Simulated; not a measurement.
# Y4Tl2, PBE: a self-consistent calculation at fixed positions

Program: an electronic-structure code (development build), plane waves with its own PAW datasets. The cell is a known structure type with other elements put in, then strained and with its atoms displaced. It was generated, and needn't be a real material.

## Input

Lengths are in Å, energies in eV and positions fractional. Keys for the starting density, mixing and convergence are left out.

```yaml
crystal:
  lattice:
    - [2.682743, 4.610716, 0.030021]
    - [-2.576366, 4.549299, 0.014619]
    - [0.019328, 0.032342, 6.625993]
  atoms:
    - { symbol: "Y", position: [0.974263, 0.996091, 0.987474] }
    - { symbol: "Y", position: [0.981513, 0.989523, 0.470774] }
    - { symbol: "Y", position: [0.329606, 0.342835, 0.737409] }
    - { symbol: "Y", position: [0.678858, 0.633446, 0.261605] }
    - { symbol: Tl, position: [0.358386, 0.312841, 0.238864] }
    - { symbol: Tl, position: [0.629313, 0.638767, 0.777479] }
kpoints:
  mp_grid: { grid: [4, 4, 3], shift: [0.5, 0.5, 0.0] }
magnetization:
  spin_polarized: false
scf:
  occupations: { method: fermi_dirac }
  lower_state_search: "off"
hamiltonian:
  pseudopotentials: { kind: paw }
  xc: pbe
basis:
  ecutwfc: 420
```

## Result

- Free energy: -38284.1287 eV per cell, -6380.6881 eV per atom (its zero depends on the PAW datasets)
- Energy extrapolated to zero smearing: -38283.9990 eV per cell
- Valence electrons: 70
- k-points at the start of the run: 24
- Spin: not polarised

Electrons near each atom are the smooth valence density's integral over a sphere (radii in Å: Y 1.40, Tl 1.40). The spheres may overlap, only waves up to 11 Å⁻¹ are summed, and the values aren't ionic charges.

| Atom | Electrons |
|---|---|
| Y 1 | 8.92 |
| Y 2 | 8.94 |
| Y 3 | 8.95 |
| Y 4 | 8.95 |
| Tl 5 | 11.51 |
| Tl 6 | 11.52 |

Long-wave Fourier components of the smooth valence density, as its integral over the cell times exp(-iG·r), in electrons:

| h k l | d, Å | Re | Im |
|---|---|---|---|
| 0 0 1 | 6.626 | 1.46 | -1.11 |
| 1 0 0 | 4.606 | -4.67 | 1.85 |
| 1 1 0 | 4.579 | 2.82 | 1.40 |
| 0 1 0 | 4.515 | -4.06 | -1.53 |
| 1 0 1 | 3.800 | -1.95 | -0.49 |
| 1 1 1 | 3.784 | 4.26 | 0.97 |
| 1 0 -1 | 3.765 | 0.19 | 2.38 |
| 1 1 -1 | 3.750 | -4.14 | -2.79 |
| 0 1 -1 | 3.731 | 3.52 | 2.44 |
| 0 1 1 | 3.731 | -4.44 | -1.66 |
| 0 0 2 | 3.313 | -15.3 | 4.39 |
| 1 0 2 | 2.702 | 16.8 | 3.11 |
| 1 1 2 | 2.696 | 19.5 | 4.73 |
| 1 0 -2 | 2.677 | 23.9 | 0.10 |

This state isn't known to be the ground state.
